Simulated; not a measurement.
# NiCrFe, PBE: a self-consistent calculation at fixed positions

Program: an electronic-structure code (development build), plane waves with its own PAW datasets. The cell is a known structure type with other elements put in, at an estimated volume, with no exact symmetry. It was generated, and needn't be a real material.

## Input

Lengths are in Å, energies in eV and positions fractional. Keys for the starting density, mixing and convergence are left out.

```yaml
crystal:
  lattice:
    - [2.46891061, 0.08821253, 0.02760157]
    - [-1.23459419, 2.11095511, -0.0465227]
    - [-0.12991368, 0.08160739, 6.23527012]
  atoms:
    - { symbol: Ni, position: [0.996659691, 0.999856475, 0.006741778], spin: 1.52, spin_axis: [0.0, 0.0, 1.0] }
    - { symbol: Cr, position: [0.307488593, 0.653042264, 0.334979077], spin: 2.28, spin_axis: [0.86603, 0.0, -0.5] }
    - { symbol: Fe, position: [0.672605293, 0.315109341, 0.660236013], spin: 3.04, spin_axis: [-0.86603, 0.0, -0.5] }
kpoints:
  mp_grid: { grid: [8, 8, 3], shift: [0.5, 0.5, 0.0] }
magnetization:
  noncollinear: true
  spin_orbit: false
scf:
  occupations: { method: fermi_dirac }
hamiltonian:
  pseudopotentials: { kind: paw }
  xc: pbe
basis:
  ecutwfc: 420
```

## Result

The moments were held by a constraint that the input above leaves out: spin_locking {"lock_directions": true}.

- Free energy: -13697.5694 eV per cell, -4565.8565 eV per atom (its zero depends on the PAW datasets)
- Energy extrapolated to zero smearing: -13697.4944 eV per cell
- Valence electrons: 48
- k-points at the start of the run: 96
- Spin: spinor wavefunctions
- Total spin moment of the cell: about (-0.8, 0.0, -0.7) μB

Electrons near each atom are the smooth valence density's integral over a sphere (radii in Å: Ni 1.38, Cr 1.40, Fe 1.40). The spheres may overlap, only waves up to 11 Å⁻¹ are summed, and the values aren't ionic charges. The spin moments are the program's own, under a smooth weight round each atom that overlaps its neighbours', so an atom can show some of a neighbour's spin and they needn't add up to the total.

| Atom | Electrons | Spin moment (x, y, z), μB |
|---|---|---|
| Ni 1 | 18.03 | 0.00, 0.00, 0.00 |
| Cr 2 | 14.07 | 0.15, 0.00, -0.09 |
| Fe 3 | 16.18 | -0.97, 0.00, -0.56 |

Long-wave Fourier components of the smooth valence density, as its integral over the cell times exp(-iG·r), in electrons:

| h k l | d, Å | Re | Im |
|---|---|---|---|
| 0 0 1 | 6.237 | 2.46 | 0.83 |
| 0 0 2 | 3.118 | 4.17 | -3.31 |
| 1 0 0 | 2.176 | 4.40 | 1.53 |
| 0 1 0 | 2.154 | 3.46 | -2.40 |
| 1 -1 0 | 2.110 | 1.49 | -0.92 |
| 0 0 3 | 2.079 | 26.1 | -0.53 |
| 1 0 -1 | 2.060 | 25.8 | 1.17 |
| 1 0 1 | 2.049 | 2.22 | -2.42 |
| 0 1 -1 | 2.037 | 3.06 | 1.43 |
| 0 1 1 | 2.035 | 25.6 | 1.37 |
| 1 -1 -1 | 2.003 | 4.98 | 2.63 |
| 1 -1 1 | 1.995 | 25.1 | -0.72 |
| 1 0 -2 | 1.792 | 1.20 | -0.56 |
| 1 0 2 | 1.777 | 22.3 | 0.53 |
